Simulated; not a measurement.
# O3B2Rb2, Hartree-Fock: a self-consistent calculation at fixed positions

Program: an electronic-structure code (development build), plane waves with its own PAW datasets. The cell is a known structure type with other elements put in, then strained and with its atoms displaced. It was generated, and needn't be a real material.

## Input

Lengths are in Å, energies in eV and positions fractional. Keys for the starting density, mixing and convergence are left out.

```yaml
crystal:
  lattice:
    - [2.689008, 4.770218, -0.0554]
    - [-2.800286, 4.834465, -0.002379]
    - [-0.00676, -3.229149, 4.59404]
  atoms:
    - { symbol: O, position: [0.002476, 0.995306, 0.508648] }
    - { symbol: O, position: [0.481824, 0.995478, 0.496373] }
    - { symbol: O, position: [0.970209, 0.507654, 0.461499] }
    - { symbol: B, position: [0.244617, 0.20905, 0.700783] }
    - { symbol: B, position: [0.773352, 0.742794, 0.293754] }
    - { symbol: Rb, position: [0.994075, 0.03391, 0.019668] }
    - { symbol: Rb, position: [0.506285, 0.498034, 0.490683] }
kpoints:
  mp_grid: { grid: [2, 2, 2], shift: [0, 0, 0] }
magnetization:
  spin_polarized: false
scf:
  occupations: { method: fermi_dirac }
hamiltonian:
  pseudopotentials: { kind: paw }
  xc: hf
basis:
  ecutwfc: 420
```

## Result

The hybrid ran on the mesh above. Its free energy and density were then corrected to a 4×4×4 mesh, by adding the change that a PBE run showed between the two meshes.

- Free energy: -8429.4270 eV per cell, -1204.2039 eV per atom (its zero depends on the PAW datasets)
- Valence electrons: 42
- k-points at the start of the run: 8
- Spin: not polarised

Electrons near each atom are the smooth valence density's integral over a sphere (radii in Å: O 0.95, B 1.15, Rb 1.40). The spheres may overlap, only waves up to 11 Å⁻¹ are summed, and the values aren't ionic charges.

| Atom | Electrons |
|---|---|
| O 1 | 5.65 |
| O 2 | 5.70 |
| O 3 | 5.72 |
| B 4 | 2.25 |
| B 5 | 2.33 |
| Rb 6 | 7.54 |
| Rb 7 | 7.54 |

Long-wave Fourier components of the smooth valence density, as its integral over the cell times exp(-iG·r), in electrons:

| h k l | d, Å | Re | Im |
|---|---|---|---|
| 0 0 1 | 4.574 | -17.5 | -2.14 |
| 0 1 0 | 4.557 | 5.76 | -1.03 |
| 1 1 -1 | 4.549 | 5.81 | 0.20 |
| 1 0 0 | 4.430 | 5.71 | 0.51 |
| 1 0 -1 | 3.929 | 2.88 | 0.89 |
| 0 1 -1 | 3.920 | 2.63 | -3.38 |
| 1 1 0 | 3.911 | 2.88 | -2.51 |
| 0 1 1 | 2.808 | 4.66 | -0.35 |
| 1 1 -2 | 2.808 | 5.15 | 1.81 |
| 1 2 -1 | 2.793 | 4.84 | 0.02 |
| 1 0 1 | 2.745 | 5.16 | -1.61 |
| 1 -1 0 | 2.744 | 4.72 | -1.22 |
| 2 1 -1 | 2.737 | 4.81 | -1.36 |
| 1 0 -2 | 2.396 | 3.63 | 0.11 |

This state isn't known to be the ground state.
